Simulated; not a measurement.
# Tl2Ga2Ir4, PBE: a self-consistent calculation at fixed positions

Program: an electronic-structure code (development build), plane waves with its own PAW datasets. The cell is a known structure type with other elements put in, at an estimated volume. It was generated, and needn't be a real material.

## Input

Lengths are in Å, energies in eV and positions fractional. Keys for the starting density, mixing and convergence are left out.

```yaml
crystal:
  lattice:
    - [0.0, 0.0, 5.93217316]
    - [3.72228413, -3.72228413, 2.96608658]
    - [3.72228413, 3.72228413, -2.96608658]
  atoms:
    - { symbol: Tl, position: [0.25, 0.0, 0.0] }
    - { symbol: Tl, position: [0.75, 0.0, 0.0] }
    - { symbol: Ga, position: [0.75, 0.5, 0.5] }
    - { symbol: Ga, position: [0.25, 0.5, 0.5] }
    - { symbol: Ir, position: [0.657, 0.5, 0.814], spin: 1, spin_axis: [-0.53636, -0.73882, 0.408] }
    - { symbol: Ir, position: [0.157, 0.186, 0.5], spin: 1, spin_axis: [0.30485, 0.87363, -0.37926] }
    - { symbol: Ir, position: [0.343, 0.5, 0.186], spin: 1, spin_axis: [-0.04632, 0.36857, 0.92844] }
    - { symbol: Ir, position: [0.843, 0.814, 0.5], spin: 1, spin_axis: [0.87172, 0.48352, -0.07951] }
kpoints:
  mp_grid: { grid: [4, 4, 4], shift: [0.0, 0.5, 0.5] }
magnetization:
  noncollinear: true
  spin_orbit: false
scf:
  occupations: { method: fermi_dirac, width: 0.109 }
hamiltonian:
  pseudopotentials: { kind: paw }
  xc: pbe
basis:
  ecutwfc: 420
```

## Result

- Free energy: -78185.7789 eV per cell, -9773.2224 eV per atom (its zero depends on the PAW datasets)
- Energy extrapolated to zero smearing: -78185.6544 eV per cell
- Valence electrons: 120
- k-points at the start of the run: 64 (the crystal's symmetry wasn't imposed)
- Spin: spinor wavefunctions, with every site's spin moment under 0.01 μB

Electrons near each atom are the smooth valence density's integral over a sphere (radii in Å: Tl 1.40, Ga 1.40, Ir 1.40). The spheres may overlap, only waves up to 11 Å⁻¹ are summed, and the values aren't ionic charges.

| Atom | Electrons |
|---|---|
| Tl 1 | 11.24 |
| Tl 2 | 11.24 |
| Ga 3 | 13.45 |
| Ga 4 | 13.45 |
| Ir 5 | 15.98 |
| Ir 6 | 15.98 |
| Ir 7 | 15.98 |
| Ir 8 | 15.98 |

Long-wave Fourier components of the smooth valence density, as its integral over the cell times exp(-iG·r), in electrons:

| h k l | d, Å | Re | Im |
|---|---|---|---|
| 0 1 0 | 5.264 | -19.4 | 0.00 |
| 0 0 1 | 5.264 | -19.4 | 0.00 |
| 0 1 1 | 3.722 | 18.5 | 0.00 |
| 0 1 -1 | 3.722 | 18.5 | 0.00 |
| 2 1 -1 | 2.966 | 7.74 | 0.00 |
| 1 2 0 | 2.903 | -29.7 | 0.00 |
| 1 0 1 | 2.903 | -29.7 | 0.00 |
| 1 0 -2 | 2.903 | 29.7 | 0.00 |
| 1 1 1 | 2.903 | 29.7 | 0.00 |
| 1 1 -2 | 2.903 | -29.7 | 0.00 |
| 1 2 -1 | 2.903 | 29.7 | 0.00 |
| 1 -1 0 | 2.903 | 29.7 | 0.00 |
| 1 -1 -1 | 2.903 | -29.7 | 0.00 |
| 0 2 0 | 2.632 | 33.6 | 0.00 |

This state isn't known to be the ground state.
